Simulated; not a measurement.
# Ba2Ti2O6, PBE +U: a self-consistent calculation at fixed positions

Program: an electronic-structure code (development build), plane waves with its own PAW datasets. The cell matches entry 2100858 of the Crystallography Open Database, at 0.976 times its volume per atom.

## Input

Lengths are in Å, energies in eV and positions fractional. Keys for the starting density, mixing and convergence are left out.

```yaml
crystal:
  lattice:
    - [7.93391071, 0.0, 0.0]
    - [0.0, 3.96695536, 0.0]
    - [0.0, 0.0, 3.98500591]
  atoms:
    - { symbol: Ba, position: [0.0, 0.0, 0.0] }
    - { symbol: Ba, position: [0.5, 0.0, 0.0] }
    - { symbol: Ti, position: [0.25, 0.5, 0.482] }
    - { symbol: Ti, position: [0.75, 0.5, 0.482] }
    - { symbol: O, position: [0.25, 0.5, 0.016] }
    - { symbol: O, position: [0.75, 0.5, 0.016] }
    - { symbol: O, position: [0.25, 0.0, 0.515] }
    - { symbol: O, position: [0.75, 0.0, 0.515] }
    - { symbol: O, position: [0.0, 0.5, 0.515] }
    - { symbol: O, position: [0.5, 0.5, 0.515] }
kpoints:
  mp_grid: { grid: [3, 5, 5], shift: [0.0, 0.0, 0.0] }
magnetization:
  spin_polarized: true
scf:
  occupations: { method: fermi_dirac, width: 0.0293 }
hamiltonian:
  pseudopotentials: { kind: paw }
  xc: pbe
  hubbard:
    projectors: all-electron-ortho-atomic
    sites: [{ species: Ti, l: d, u_eff: 1.86 }]
basis:
  ecutwfc: 420
```

## Result

- Free energy: -20315.7490 eV per cell, -2031.5749 eV per atom (its zero depends on the PAW datasets)
- Energy extrapolated to zero smearing: -20315.7490 eV per cell
- Valence electrons: 80
- k-points at the start of the run: 18
- Spin: collinear, with every site's spin moment under 0.01 μB

Electrons near each atom are the smooth valence density's integral over a sphere (radii in Å: Ba 1.40, Ti 1.40, O 0.95). The spheres may overlap, only waves up to 11 Å⁻¹ are summed, and the values aren't ionic charges.

| Atom | Electrons |
|---|---|
| Ba 1 | 7.47 |
| Ba 2 | 7.47 |
| Ti 3 | 11.85 |
| Ti 4 | 11.85 |
| O 5 | 5.74 |
| O 6 | 5.74 |
| O 7 | 5.73 |
| O 8 | 5.73 |
| O 9 | 5.73 |
| O 10 | 5.73 |

Long-wave Fourier components of the smooth valence density, as its integral over the cell times exp(-iG·r), in electrons:

| h k l | d, Å | Re | Im |
|---|---|---|---|
| 0 0 1 | 3.985 | -16.9 | -1.07 |
| 0 1 0 | 3.967 | -17.0 | 0.00 |
| 2 0 0 | 3.967 | -17.0 | 0.00 |
| 0 1 1 | 2.811 | 10.9 | 2.45 |
| 0 1 -1 | 2.811 | 10.9 | -2.45 |
| 2 0 1 | 2.811 | 10.9 | 2.45 |
| 2 0 -1 | 2.811 | 10.9 | -2.45 |
| 2 1 0 | 2.805 | 10.9 | 0.00 |
| 2 -1 0 | 2.805 | 10.9 | 0.00 |
| 2 1 1 | 2.294 | 14.0 | -3.40 |
| 2 1 -1 | 2.294 | 14.0 | 3.40 |
| 2 -1 1 | 2.294 | 14.0 | -3.40 |
| 2 -1 -1 | 2.294 | 14.0 | 3.40 |
| 0 0 2 | 1.992 | 28.9 | -1.42 |

This state isn't known to be the ground state.
